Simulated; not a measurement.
# PbPdDy, a composed functional: a self-consistent calculation at fixed positions

Program: an electronic-structure code (development build), plane waves with its own PAW datasets. The cell is a known structure type with other elements put in, at an estimated volume. It was generated, and needn't be a real material.

## Input

Lengths are in Å, energies in eV and positions fractional. Keys for the starting density, mixing and convergence are left out.

```yaml
crystal:
  lattice:
    - [0.0, 3.310791, 3.310791]
    - [3.310791, 0.0, 3.310791]
    - [3.310791, 3.310791, 0.0]
  atoms:
    - { symbol: Pb, position: [0.0, 0.0, 0.0] }
    - { symbol: Pd, position: [0.25, 0.25, 0.25] }
    - { symbol: Dy, position: [0.5, 0.5, 0.5] }
kpoints:
  mp_grid: { grid: [5, 5, 5], shift: [0.0, 0.0, 0.0] }
magnetization:
  spin_polarized: false
scf:
  occupations: { method: fermi_dirac, width: 0.0218 }
  lower_state_search: "off"
hamiltonian:
  pseudopotentials: { kind: paw }
  xc:
    exchange: { pbe: { weight: 1.0, kappa: 1.099, mu: 0.1169 } }
    correlation: pbe
basis:
  ecutwfc: 420
```

## Result

- Free energy: -29097.7037 eV per cell, -9699.2346 eV per atom (its zero depends on the PAW datasets)
- Energy extrapolated to zero smearing: -29097.6541 eV per cell
- Valence electrons: 52
- k-points at the start of the run: 10
- Spin: not polarised

Electrons near each atom are the smooth valence density's integral over a sphere (radii in Å: Pb 1.40, Pd 1.40, Dy 1.40). The spheres may overlap, only waves up to 11 Å⁻¹ are summed, and the values aren't ionic charges.

| Atom | Electrons |
|---|---|
| Pb 1 | 12.14 |
| Pd 2 | 17.40 |
| Dy 3 | 17.94 |

Long-wave Fourier components of the smooth valence density, as the integral over the cell of the density times exp(-iG·r), in electrons:

| h k l | d, Å | Re | Im |
|---|---|---|---|
| 0 0 1 | 3.823 | -5.38 | -13.7 |
| 0 1 0 | 3.823 | -5.38 | -13.7 |
| 1 0 0 | 3.823 | -5.38 | -13.7 |
| 1 1 1 | 3.823 | -5.38 | 13.7 |
| 0 1 1 | 3.311 | 9.20 | 0.00 |
| 1 0 1 | 3.311 | 9.20 | 0.00 |
| 1 1 0 | 3.311 | 9.20 | 0.00 |
| 1 -1 0 | 2.341 | 24.9 | 0.00 |
| 0 1 -1 | 2.341 | 24.9 | 0.00 |
| 1 0 -1 | 2.341 | 24.9 | 0.00 |
| 1 1 2 | 2.341 | 24.9 | 0.00 |
| 1 2 1 | 2.341 | 24.9 | 0.00 |
| 2 1 1 | 2.341 | 24.9 | 0.00 |
| 1 -1 1 | 1.996 | -4.45 | -7.28 |

This state isn't known to be the ground state. Spin polarisation was switched off, and a magnetic state may lie much lower.
